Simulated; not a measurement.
# SnC2H4, a composed functional: a self-consistent calculation at fixed positions

Program: an electronic-structure code (development build), plane waves with its own PAW datasets. The system is an isolated atom, molecule or cluster in a periodic box.

## Input

Lengths are in Å, energies in eV and positions fractional. Keys for the starting density, mixing and convergence are left out.

```yaml
crystal:
  lattice:
    - [12.927853, 0.0, 0.0]
    - [0.0, 13.068482, 0.0]
    - [0.0, 0.0, 11.410089]
  atoms:
    - { symbol: Sn, position: [0.573465536, 0.572887729, 0.565798394] }
    - { symbol: C, position: [0.491203417, 0.481599416, 0.513320597] }
    - { symbol: C, position: [0.416335522, 0.405720298, 0.471176743] }
    - { symbol: H, position: [0.659861281, 0.663521484, 0.614616181] }
    - { symbol: H, position: [0.440152768, 0.376850542, 0.385383819] }
    - { symbol: H, position: [0.414020027, 0.336478516, 0.529117007] }
    - { symbol: H, position: [0.340138719, 0.436042094, 0.462197974] }
kpoints:
  mp_grid: { grid: [1, 1, 1], shift: [0, 0, 0] }
magnetization:
  spin_polarized: false
scf:
  occupations: { method: fermi_dirac }
hamiltonian:
  pseudopotentials: { kind: paw }
  xc:
    exchange: pbe
    correlation: pbe
    exx: { coeff: 0.441, omega: 0.241 }
basis:
  ecutwfc: 420
```

## Result

- Free energy: -6591.0797 eV per cell, -941.5828 eV per atom (its zero depends on the PAW datasets)
- Valence electrons: 26
- k-points at the start of the run: 1
- Spin: not polarised

Electrons near each atom are the smooth valence density's integral over a sphere (radii in Å: Sn 1.40, C 1.06, H 0.66). The spheres may overlap, only waves up to 11 Å⁻¹ are summed, and the values aren't ionic charges.

| Atom | Electrons |
|---|---|
| Sn 1 | 12.86 |
| C 2 | 4.18 |
| C 3 | 4.68 |
| H 4 | 0.60 |
| H 5 | 0.87 |
| H 6 | 0.84 |
| H 7 | 0.91 |

Long-wave Fourier components of the smooth valence density, as its integral over the cell times exp(-iG·r), in electrons:

| h k l | d, Å | Re | Im |
|---|---|---|---|
| 0 1 0 | 13.069 | -21.9 | 2.20 |
| 1 0 0 | 12.928 | -22.2 | 2.90 |
| 0 0 1 | 11.410 | -23.2 | 4.89 |
| 1 1 0 | 9.191 | 13.6 | -4.32 |
| 1 -1 0 | 9.191 | 24.0 | -0.78 |
| 0 1 1 | 8.595 | 16.2 | -5.77 |
| 0 1 -1 | 8.595 | 23.1 | 2.52 |
| 1 0 1 | 8.555 | 16.5 | -6.37 |
| 1 0 -1 | 8.555 | 23.3 | 1.89 |
| 1 1 1 | 7.157 | -6.86 | 5.91 |
| 1 1 -1 | 7.157 | -17.9 | 0.84 |
| 1 -1 1 | 7.157 | -21.5 | 5.30 |
| 1 -1 -1 | 7.157 | -21.4 | -3.95 |
| 0 2 0 | 6.534 | 12.2 | -3.89 |

This state isn't known to be the ground state.
